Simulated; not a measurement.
# Ag3BO3, r2SCAN: a self-consistent calculation at fixed positions

Program: an electronic-structure code (development build), plane waves with its own PAW datasets. The cell is strained, with displaced atoms. It was generated, and needn't be a real material.

## Input

Lengths are in Å, energies in eV and positions fractional. Keys for the starting density, mixing and convergence are left out.

```yaml
crystal:
  lattice:
    - [5.018396, 2.863532, 1.133918]
    - [-4.998104, 2.828416, 1.133835]
    - [-0.020264, -5.68279, 1.110716]
  atoms:
    - { symbol: Ag, position: [0.499659, 0.487993, 0.990016] }
    - { symbol: Ag, position: [0.997948, 0.499695, 0.492698] }
    - { symbol: Ag, position: [0.497537, 0.003122, 0.498944] }
    - { symbol: B, position: [0.994374, 0.993872, 0.991938] }
    - { symbol: O, position: [0.866435, 0.137266, 0.004759] }
    - { symbol: O, position: [0.005608, 0.861867, 0.139461] }
    - { symbol: O, position: [0.138963, 0.008527, 0.86428] }
kpoints:
  mp_grid: { grid: [6, 6, 6], shift: [0.0, 0.5, 0.0] }
magnetization:
  spin_polarized: false
scf:
  occupations: { method: gaussian, width: 0.1864 }
  lower_state_search: "off"
hamiltonian:
  pseudopotentials: { kind: paw }
  xc: r2scan
basis:
  ecutwfc: 500
```

## Result

- Free energy: -24673.0022 eV per cell, -3524.7146 eV per atom (its zero depends on the PAW datasets)
- Energy extrapolated to zero smearing: -24673.0003 eV per cell
- Valence electrons: 78
- k-points at the start of the run: 108
- Spin: not polarised

Electrons near each atom are the smooth valence density's integral over a sphere (radii in Å: Ag 1.40, B 1.15, O 0.95). The spheres may overlap, only waves up to 11 Å⁻¹ are summed, and the values aren't ionic charges.

| Atom | Electrons |
|---|---|
| Ag 1 | 18.06 |
| Ag 2 | 18.01 |
| Ag 3 | 18.03 |
| B 4 | 5.49 |
| O 5 | 5.88 |
| O 6 | 5.87 |
| O 7 | 5.89 |

Long-wave Fourier components of the smooth valence density, as its integral over the cell times exp(-iG·r), in electrons:

| h k l | d, Å | Re | Im |
|---|---|---|---|
| 1 -1 0 | 5.008 | -7.72 | -4.78 |
| 1 0 -1 | 4.960 | -7.71 | 4.44 |
| 0 1 -1 | 4.930 | -7.97 | -3.45 |
| 1 0 0 | 3.151 | -1.09 | -0.29 |
| 0 1 0 | 3.148 | -1.12 | -1.46 |
| 0 0 1 | 3.135 | -1.16 | -0.02 |
| 2 -1 -1 | 2.888 | -14.1 | 0.45 |
| 1 -2 1 | 2.870 | -14.2 | 1.95 |
| 1 1 -2 | 2.843 | -14.3 | 0.86 |
| 1 -1 -1 | 2.660 | 38.5 | -1.82 |
| 1 1 -1 | 2.655 | 38.2 | -0.22 |
| 1 -1 1 | 2.654 | 38.3 | 1.26 |
| 2 -2 0 | 2.504 | 28.4 | -9.35 |
| 2 0 -2 | 2.480 | 28.4 | 7.04 |

This state isn't known to be the ground state.
